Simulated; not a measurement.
# Pb2V2O6, r2SCAN: a self-consistent calculation at fixed positions

Program: an electronic-structure code (development build), plane waves with its own PAW datasets. The cell matches entry 4004041 of the Crystallography Open Database, at 1.041 times its volume per atom.

## Input

Lengths are in Å, energies in eV and positions fractional. Keys for the starting density, mixing and convergence are left out.

```yaml
crystal:
  lattice:
    - [3.85426382, 0.0, 4.71221043]
    - [0.0, 3.85426382, 0.0]
    - [3.85426382, 0.0, -4.71221043]
  atoms:
    - { symbol: Pb, position: [0.0, 0.0, 0.0] }
    - { symbol: Pb, position: [0.5, 0.0, 0.5] }
    - { symbol: V, position: [0.03385, 0.5, 0.46615] }
    - { symbol: V, position: [0.53385, 0.5, 0.96615] }
    - { symbol: O, position: [0.35435, 0.5, 0.14565] }
    - { symbol: O, position: [0.85435, 0.5, 0.64565] }
    - { symbol: O, position: [0.09595, 0.0, 0.40405] }
    - { symbol: O, position: [0.59595, 0.0, 0.90405] }
    - { symbol: O, position: [0.34595, 0.5, 0.65405] }
    - { symbol: O, position: [0.84595, 0.5, 0.15405] }
kpoints:
  mp_grid: { grid: [3, 5, 3], shift: [0.5, 0.0, 0.5] }
magnetization:
  spin_polarized: true
scf:
  occupations: { method: fermi_dirac, width: 0.0664 }
hamiltonian:
  pseudopotentials: { kind: paw }
  xc: r2scan
basis:
  ecutwfc: 500
```

## Result

- Free energy: -33092.8401 eV per cell, -3309.2840 eV per atom (its zero depends on the PAW datasets)
- Energy extrapolated to zero smearing: -33092.8399 eV per cell
- Valence electrons: 90
- k-points at the start of the run: 23 (the crystal's symmetry wasn't imposed)
- Spin: collinear
- Total spin moment of the cell: about 0.0 μB

Electrons near each atom are the smooth valence density's integral over a sphere (radii in Å: Pb 1.40, V 1.40, O 0.95). The spheres may overlap, only waves up to 11 Å⁻¹ are summed, and the values aren't ionic charges. The spin moments are the program's own, from other spheres that don't overlap.

| Atom | Electrons | Spin moment, μB |
|---|---|---|
| Pb 1 | 11.88 | 0.00 |
| Pb 2 | 11.88 | 0.00 |
| V 3 | 13.13 | -0.74 |
| V 4 | 13.13 | 0.74 |
| O 5 | 5.68 | -0.09 |
| O 6 | 5.68 | 0.09 |
| O 7 | 5.71 | -0.01 |
| O 8 | 5.71 | 0.01 |
| O 9 | 5.71 | 0.00 |
| O 10 | 5.71 | 0.00 |

Long-wave Fourier components of the smooth valence density, as its integral over the cell times exp(-iG·r), in electrons:

| h k l | d, Å | Re | Im |
|---|---|---|---|
| 1 0 -1 | 4.712 | -3.20 | 18.2 |
| 0 1 0 | 3.854 | -10.5 | 0.00 |
| 1 0 1 | 3.854 | -10.5 | 0.00 |
| 0 0 2 | 2.983 | 27.5 | -1.88 |
| 1 1 -1 | 2.983 | 27.5 | 1.88 |
| 1 -1 -1 | 2.983 | 27.5 | 1.88 |
| 2 0 0 | 2.983 | 27.5 | 1.88 |
| 1 1 1 | 2.725 | 20.1 | 0.00 |
| 1 -1 1 | 2.725 | 20.1 | 0.00 |
| 0 1 2 | 2.359 | 6.06 | 15.6 |
| 0 1 -2 | 2.359 | 6.06 | -15.6 |
| 2 1 0 | 2.359 | 6.06 | -15.6 |
| 2 -1 0 | 2.359 | 6.06 | -15.6 |
| 2 0 -2 | 2.356 | 2.66 | -24.0 |

This state isn't known to be the ground state.
